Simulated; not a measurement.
# Ba16O15, r2SCAN: a self-consistent calculation at fixed positions

Program: an electronic-structure code (development build), plane waves with its own PAW datasets. The cell is a crystal's, with a point defect. It was generated, and needn't be a real material.

## Input

Lengths are in Å, energies in eV and positions fractional. Keys for the starting density, mixing and convergence are left out.

```yaml
crystal:
  lattice:
    - [-5.62289644, 5.62289644, 5.62289644]
    - [5.62289644, -5.62289644, 5.62289644]
    - [5.62289644, 5.62289644, -5.62289644]
  atoms:
    - { symbol: Ba, position: [0.0, 0.0, 0.0], spin: 0.1667 }
    - { symbol: Ba, position: [0.0, 0.25, 0.75], spin: 0.1667 }
    - { symbol: Ba, position: [0.0, 0.5, 0.5] }
    - { symbol: Ba, position: [0.0, 0.75, 0.25] }
    - { symbol: Ba, position: [0.25, 0.0, 0.75], spin: 0.1667 }
    - { symbol: Ba, position: [0.25, 0.25, 0.5] }
    - { symbol: Ba, position: [0.25, 0.5, 0.25], spin: 0.1667 }
    - { symbol: Ba, position: [0.25, 0.75, 0.0] }
    - { symbol: Ba, position: [0.5, 0.0, 0.5] }
    - { symbol: Ba, position: [0.5, 0.25, 0.25], spin: 0.1667 }
    - { symbol: Ba, position: [0.5, 0.5, 0.0], spin: 0.1667 }
    - { symbol: Ba, position: [0.5, 0.75, 0.75] }
    - { symbol: Ba, position: [0.75, 0.0, 0.25] }
    - { symbol: Ba, position: [0.75, 0.25, 0.0] }
    - { symbol: Ba, position: [0.75, 0.5, 0.75] }
    - { symbol: Ba, position: [0.75, 0.75, 0.5] }
    - { symbol: O, position: [0.5, 0.5, 0.5] }
    - { symbol: O, position: [0.5, 0.75, 0.25] }
    - { symbol: O, position: [0.5, 0.0, 0.0] }
    - { symbol: O, position: [0.5, 0.25, 0.75] }
    - { symbol: O, position: [0.75, 0.5, 0.25] }
    - { symbol: O, position: [0.75, 0.75, 0.0] }
    - { symbol: O, position: [0.75, 0.0, 0.75] }
    - { symbol: O, position: [0.75, 0.25, 0.5] }
    - { symbol: O, position: [0.0, 0.5, 0.0] }
    - { symbol: O, position: [0.0, 0.75, 0.75] }
    - { symbol: O, position: [0.0, 0.0, 0.5] }
    - { symbol: O, position: [0.0, 0.25, 0.25] }
    - { symbol: O, position: [0.25, 0.5, 0.75] }
    - { symbol: O, position: [0.25, 0.75, 0.5] }
    - { symbol: O, position: [0.25, 0.0, 0.25] }
kpoints:
  mp_grid: { grid: [3, 3, 3], shift: [0.0, 0.0, 0.0] }
magnetization:
  spin_polarized: true
scf:
  occupations: { method: fermi_dirac, width: 0.0114 }
hamiltonian:
  pseudopotentials: { kind: paw }
  xc: r2scan
basis:
  ecutwfc: 500
total_charge: 1
```

## Result

- Free energy: -104013.0559 eV per cell, -3355.2599 eV per atom (its zero depends on the PAW datasets)
- Energy extrapolated to zero smearing: -104013.0559 eV per cell
- Valence electrons: 249
- k-points at the start of the run: 4
- Spin: collinear

Electrons near each atom are the smooth valence density's integral over a sphere (radii in Å: Ba 1.40, O 0.95). The spheres may overlap, only waves up to 11 Å⁻¹ are summed, and the values aren't ionic charges. The spin moments are the program's own, from other spheres that don't overlap.

| Atom | Electrons | Spin moment, μB |
|---|---|---|
| Ba 1 | 7.37 | 0.03 |
| Ba 2 | 7.37 | 0.03 |
| Ba 3 | 7.37 | 0.00 |
| Ba 4 | 7.37 | 0.00 |
| Ba 5 | 7.37 | 0.03 |
| Ba 6 | 7.38 | 0.00 |
| Ba 7 | 7.37 | 0.03 |
| Ba 8 | 7.38 | 0.00 |
| Ba 9 | 7.37 | 0.00 |
| Ba 10 | 7.37 | 0.03 |
| Ba 11 | 7.37 | 0.03 |
| Ba 12 | 7.37 | 0.00 |
| Ba 13 | 7.37 | 0.00 |
| Ba 14 | 7.38 | 0.00 |
| Ba 15 | 7.37 | 0.00 |
| Ba 16 | 7.38 | 0.00 |
| O 17 | 5.59 | 0.00 |
| O 18 | 5.59 | 0.00 |
| O 19 | 5.59 | 0.00 |
| O 20 | 5.59 | 0.00 |
| O 21 | 5.59 | 0.00 |
| O 22 | 5.58 | 0.02 |
| O 23 | 5.59 | 0.00 |
| O 24 | 5.58 | 0.02 |
| O 25 | 5.59 | 0.00 |
| O 26 | 5.59 | 0.00 |
| O 27 | 5.59 | 0.00 |
| O 28 | 5.59 | 0.00 |
| O 29 | 5.59 | 0.00 |
| O 30 | 5.58 | 0.02 |
| O 31 | 5.59 | 0.00 |

Long-wave Fourier components of the smooth valence density, as its integral over the cell times exp(-iG·r), in electrons:

| h k l | d, Å | Re | Im |
|---|---|---|---|
| 1 0 -1 | 7.952 | 0.00 | 6.01 |
| 1 -1 0 | 7.952 | -6.01 | 0.00 |
| 0 0 1 | 7.952 | -6.01 | 0.00 |
| 0 1 0 | 7.952 | 0.00 | 6.01 |
| 0 1 -1 | 7.952 | 0.00 | 6.01 |
| 1 0 0 | 7.952 | 0.00 | 6.01 |
| 1 1 -1 | 5.623 | 5.90 | 0.00 |
| 1 -1 1 | 5.623 | -5.90 | 0.00 |
| 1 -1 -1 | 5.623 | -5.90 | 0.00 |
| 2 -1 -1 | 4.591 | 0.00 | 5.49 |
| 0 1 1 | 4.591 | 0.00 | 5.49 |
| 0 1 -2 | 4.591 | 0.00 | 5.49 |
| 1 0 -2 | 4.591 | 0.00 | 5.49 |
| 1 1 -2 | 4.591 | 5.49 | 0.00 |

This state isn't known to be the ground state.
